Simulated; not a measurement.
# Cl6Cs2NaYb, r2SCAN: a self-consistent calculation at fixed positions

Program: an electronic-structure code (development build), plane waves with its own PAW datasets. The cell is a known structure type with other elements put in, at an estimated volume. It was generated, and needn't be a real material.

## Input

Lengths are in Å, energies in eV and positions fractional. Keys for the starting density, mixing and convergence are left out.

```yaml
crystal:
  lattice:
    - [0.0, 5.288158, 5.288158]
    - [5.288158, 0.0, 5.288158]
    - [5.288158, 5.288158, 0.0]
  atoms:
    - { symbol: Cl, position: [0.75, 0.25, 0.25] }
    - { symbol: Cl, position: [0.25, 0.75, 0.25] }
    - { symbol: Cl, position: [0.25, 0.75, 0.75] }
    - { symbol: Cl, position: [0.75, 0.25, 0.75] }
    - { symbol: Cl, position: [0.25, 0.25, 0.75] }
    - { symbol: Cl, position: [0.75, 0.75, 0.25] }
    - { symbol: Cs, position: [0.25, 0.25, 0.25] }
    - { symbol: Cs, position: [0.75, 0.75, 0.75] }
    - { symbol: Na, position: [0.5, 0.5, 0.5] }
    - { symbol: Yb, position: [0.0, 0.0, 0.0] }
kpoints:
  mp_grid: { grid: [3, 3, 3], shift: [0.0, 0.0, 0.0] }
magnetization:
  spin_polarized: false
scf:
  occupations: { method: fermi_dirac }
  lower_state_search: standard
hamiltonian:
  pseudopotentials: { kind: paw }
  xc: r2scan
basis:
  ecutwfc: 500
```

## Result

- Free energy: -33190.5329 eV per cell, -3319.0533 eV per atom (its zero depends on the PAW datasets)
- Energy extrapolated to zero smearing: -33190.3757 eV per cell
- Valence electrons: 93
- k-points at the start of the run: 4
- Spin: not polarised

Electrons near each atom are the smooth valence density's integral over a sphere (radii in Å: Cl 1.28, Cs 1.40, Na 1.40, Yb 1.40). The spheres may overlap, only waves up to 11 Å⁻¹ are summed, and the values aren't ionic charges.

| Atom | Electrons |
|---|---|
| Cl 1 | 6.25 |
| Cl 2 | 6.25 |
| Cl 3 | 6.25 |
| Cl 4 | 6.25 |
| Cl 5 | 6.25 |
| Cl 6 | 6.25 |
| Cs 7 | 6.67 |
| Cs 8 | 6.67 |
| Na 9 | 8.39 |
| Yb 10 | 21.89 |

Long-wave Fourier components of the smooth valence density, as its integral over the cell times exp(-iG·r), in electrons:

| h k l | d, Å | Re | Im |
|---|---|---|---|
| 0 0 1 | 6.106 | 13.1 | 0.00 |
| 0 1 0 | 6.106 | 13.1 | 0.00 |
| 1 0 0 | 6.106 | 13.1 | 0.00 |
| 1 1 1 | 6.106 | 13.1 | 0.00 |
| 0 1 1 | 5.288 | 27.7 | 0.00 |
| 1 0 1 | 5.288 | 27.7 | 0.00 |
| 1 1 0 | 5.288 | 27.7 | 0.00 |
| 0 1 -1 | 3.739 | 24.8 | 0.00 |
| 1 0 -1 | 3.739 | 24.8 | 0.00 |
| 1 1 2 | 3.739 | 24.8 | 0.00 |
| 1 2 1 | 3.739 | 24.8 | 0.00 |
| 1 -1 0 | 3.739 | 24.8 | 0.00 |
| 2 1 1 | 3.739 | 24.8 | 0.00 |
| 0 1 2 | 3.189 | 10.1 | 0.00 |

This state isn't known to be the ground state.
